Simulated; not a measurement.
# Ta2Na2S6, a composed functional: a self-consistent calculation at fixed positions

Program: an electronic-structure code (development build), plane waves with its own PAW datasets. The cell is a known structure type with other elements put in, at an estimated volume. It was generated, and needn't be a real material.

## Input

Lengths are in Å, energies in eV and positions fractional. Keys for the starting density, mixing and convergence are left out.

```yaml
crystal:
  lattice:
    - [6.585244, 0.0, 0.0]
    - [0.0, 6.585244, 0.0]
    - [0.0, 0.0, 4.666966]
  atoms:
    - { symbol: Ta, position: [0.0, 0.0, 0.0] }
    - { symbol: Ta, position: [0.5, 0.5, 0.0] }
    - { symbol: Na, position: [0.0, 0.5, 0.5] }
    - { symbol: Na, position: [0.5, 0.0, 0.5] }
    - { symbol: S, position: [0.0, 0.0, 0.5] }
    - { symbol: S, position: [0.5, 0.5, 0.5] }
    - { symbol: S, position: [0.2741, 0.7741, 0.0] }
    - { symbol: S, position: [0.2259, 0.2741, 0.0] }
    - { symbol: S, position: [0.7259, 0.2259, 0.0] }
    - { symbol: S, position: [0.7741, 0.7259, 0.0] }
kpoints:
  mp_grid: { grid: [3, 3, 4], shift: [0.0, 0.0, 0.5] }
magnetization:
  spin_polarized: false
scf:
  occupations: { method: fermi_dirac }
  lower_state_search: "off"
hamiltonian:
  pseudopotentials: { kind: paw }
  xc: { exchange: { rpw86: 0.17, b88: 0.83 }, correlation: lyp }
basis:
  ecutwfc: 420
```

## Result

- Free energy: -28364.6711 eV per cell, -2836.4671 eV per atom (its zero depends on the PAW datasets)
- Energy extrapolated to zero smearing: -28364.6255 eV per cell
- Valence electrons: 80
- k-points at the start of the run: 6
- Spin: not polarised

Electrons near each atom are the smooth valence density's integral over a sphere (radii in Å: Ta 1.40, Na 1.40, S 1.32). The spheres may overlap, only waves up to 11 Å⁻¹ are summed, and the values aren't ionic charges.

| Atom | Electrons |
|---|---|
| Ta 1 | 11.57 |
| Ta 2 | 11.57 |
| Na 3 | 8.13 |
| Na 4 | 8.13 |
| S 5 | 5.58 |
| S 6 | 5.58 |
| S 7 | 5.58 |
| S 8 | 5.58 |
| S 9 | 5.58 |
| S 10 | 5.58 |

Long-wave Fourier components of the smooth valence density, as its integral over the cell times exp(-iG·r), in electrons:

| h k l | d, Å | Re | Im |
|---|---|---|---|
| 0 0 1 | 4.667 | 12.3 | 0.00 |
| 1 1 0 | 4.657 | 11.8 | 0.00 |
| 1 -1 0 | 4.657 | 11.8 | 0.00 |
| 1 1 1 | 3.296 | 21.5 | 0.00 |
| 1 1 -1 | 3.296 | 21.5 | 0.00 |
| 1 -1 1 | 3.296 | 21.5 | 0.00 |
| 1 -1 -1 | 3.296 | 21.5 | 0.00 |
| 0 2 0 | 3.293 | 22.3 | 0.00 |
| 2 0 0 | 3.293 | 22.3 | 0.00 |
| 1 2 0 | 2.945 | 3.10 | 0.00 |
| 1 -2 0 | 2.945 | -3.10 | 0.00 |
| 2 1 0 | 2.945 | -3.10 | 0.00 |
| 2 -1 0 | 2.945 | 3.10 | 0.00 |
| 0 2 1 | 2.690 | -14.0 | 0.00 |

This state isn't known to be the ground state.
